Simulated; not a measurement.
# YbP, HSE06: a self-consistent calculation at fixed positions

Program: an electronic-structure code (development build), plane waves with its own PAW datasets. The cell is a known structure type with other elements put in, at an estimated volume. It was generated, and needn't be a real material.

## Input

Lengths are in Å, energies in eV and positions fractional. Keys for the starting density, mixing and convergence are left out.

```yaml
crystal:
  lattice:
    - [0.0, 2.750418, 2.750418]
    - [2.750418, 0.0, 2.750418]
    - [2.750418, 2.750418, 0.0]
  atoms:
    - { symbol: Yb, position: [0.0, 0.0, 0.0] }
    - { symbol: P, position: [0.5, 0.5, 0.5] }
kpoints:
  mp_grid: { grid: [3, 3, 3], shift: [0, 0, 0] }
magnetization:
  spin_polarized: false
scf:
  occupations: { method: fermi_dirac }
hamiltonian:
  pseudopotentials: { kind: paw }
  xc: hse06
basis:
  ecutwfc: 420
```

## Result

The hybrid ran on the mesh above. Its free energy and density were then corrected to a 6×6×6 mesh, by adding the change that a PBE run showed between the two meshes.

- Free energy: -14551.8304 eV per cell, -7275.9152 eV per atom (its zero depends on the PAW datasets)
- Valence electrons: 29
- k-points at the start of the run: 4
- Spin: not polarised

Electrons near each atom are the smooth valence density's integral over a sphere (radii in Å: Yb 1.40, P 1.39). The spheres may overlap, only waves up to 11 Å⁻¹ are summed, and the values aren't ionic charges.

| Atom | Electrons |
|---|---|
| Yb 1 | 22.21 |
| P 2 | 4.60 |

Long-wave Fourier components of the smooth valence density, as its integral over the cell times exp(-iG·r), in electrons:

| h k l | d, Å | Re | Im |
|---|---|---|---|
| 0 1 0 | 3.176 | 15.0 | 0.00 |
| 1 0 0 | 3.176 | 15.0 | 0.00 |
| 0 0 1 | 3.176 | 15.0 | 0.00 |
| 1 1 1 | 3.176 | 15.0 | 0.00 |
| 0 1 1 | 2.750 | 17.0 | 0.00 |
| 1 0 1 | 2.750 | 17.0 | 0.00 |
| 1 1 0 | 2.750 | 17.0 | 0.00 |
| 1 -1 0 | 1.945 | 11.8 | 0.00 |
| 0 1 -1 | 1.945 | 11.8 | 0.00 |
| 1 0 -1 | 1.945 | 11.8 | 0.00 |
| 1 2 1 | 1.945 | 11.8 | 0.00 |
| 2 1 1 | 1.945 | 11.8 | 0.00 |
| 1 1 2 | 1.945 | 11.8 | 0.00 |
| 0 2 1 | 1.659 | 9.53 | 0.00 |

This state isn't known to be the ground state.
